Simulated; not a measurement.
# Th4S8, a composed functional: a self-consistent calculation at fixed positions

Program: an electronic-structure code (development build), plane waves with its own PAW datasets. The cell matches entry 7222862 of the Crystallography Open Database, at 1.012 times its volume per atom.

## Input

Lengths are in Å, energies in eV and positions fractional. Keys for the starting density, mixing and convergence are left out.

```yaml
crystal:
  lattice:
    - [7.29654772, 0.0, 0.0]
    - [0.0, 4.29037407, 0.0]
    - [0.0, 0.0, 8.6500287]
  atoms:
    - { symbol: Th, position: [0.24745, 0.25, 0.11982] }
    - { symbol: Th, position: [0.25255, 0.75, 0.61982] }
    - { symbol: Th, position: [0.74745, 0.25, 0.38018] }
    - { symbol: Th, position: [0.75255, 0.75, 0.88018] }
    - { symbol: S, position: [0.8597, 0.25, 0.0698] }
    - { symbol: S, position: [0.6403, 0.75, 0.5698] }
    - { symbol: S, position: [0.3597, 0.25, 0.4302] }
    - { symbol: S, position: [0.1403, 0.75, 0.9302] }
    - { symbol: S, position: [0.9703, 0.25, 0.6662] }
    - { symbol: S, position: [0.5297, 0.75, 0.1662] }
    - { symbol: S, position: [0.4703, 0.25, 0.8338] }
    - { symbol: S, position: [0.0297, 0.75, 0.3338] }
kpoints:
  mp_grid: { grid: [3, 4, 2], shift: [0.5, 0.0, 0.5] }
magnetization:
  spin_polarized: false
scf:
  occupations: { method: fermi_dirac }
  lower_state_search: "off"
hamiltonian:
  pseudopotentials: { kind: paw }
  xc:
    exchange: { pbe: { weight: 1.0, kappa: 1.172, mu: 0.1669 } }
    correlation: pbesol
basis:
  ecutwfc: 420
```

## Result

- Free energy: -59800.4548 eV per cell, -4983.3712 eV per atom (its zero depends on the PAW datasets)
- Energy extrapolated to zero smearing: -59800.4545 eV per cell
- Valence electrons: 96
- k-points at the start of the run: 6
- Spin: not polarised

Electrons near each atom are the smooth valence density's integral over a sphere (radii in Å: Th 1.40, S 1.32). The spheres may overlap, only waves up to 11 Å⁻¹ are summed, and the values aren't ionic charges.

| Atom | Electrons |
|---|---|
| Th 1 | 8.48 |
| Th 2 | 8.48 |
| Th 3 | 8.48 |
| Th 4 | 8.48 |
| S 5 | 5.51 |
| S 6 | 5.51 |
| S 7 | 5.51 |
| S 8 | 5.51 |
| S 9 | 5.33 |
| S 10 | 5.33 |
| S 11 | 5.33 |
| S 12 | 5.33 |

Long-wave Fourier components of the smooth valence density, as its integral over the cell times exp(-iG·r), in electrons:

| h k l | d, Å | Re | Im |
|---|---|---|---|
| 1 0 1 | 5.577 | 1.98 | 0.00 |
| 1 0 -1 | 5.577 | 1.98 | 0.00 |
| 0 0 2 | 4.325 | 4.29 | 0.00 |
| 0 1 1 | 3.844 | -9.03 | 0.00 |
| 0 1 -1 | 3.844 | 9.03 | 0.00 |
| 1 0 2 | 3.720 | -10.9 | 0.00 |
| 1 0 -2 | 3.720 | 10.9 | 0.00 |
| 2 0 0 | 3.648 | -10.9 | 0.00 |
| 1 1 1 | 3.401 | -6.08 | 0.00 |
| 1 1 -1 | 3.401 | -6.08 | 0.00 |
| 1 -1 1 | 3.401 | 6.08 | 0.00 |
| 1 -1 -1 | 3.401 | 6.08 | 0.00 |
| 2 0 1 | 3.361 | 1.00 | 0.00 |
| 2 0 -1 | 3.361 | -1.00 | 0.00 |

This state isn't known to be the ground state.
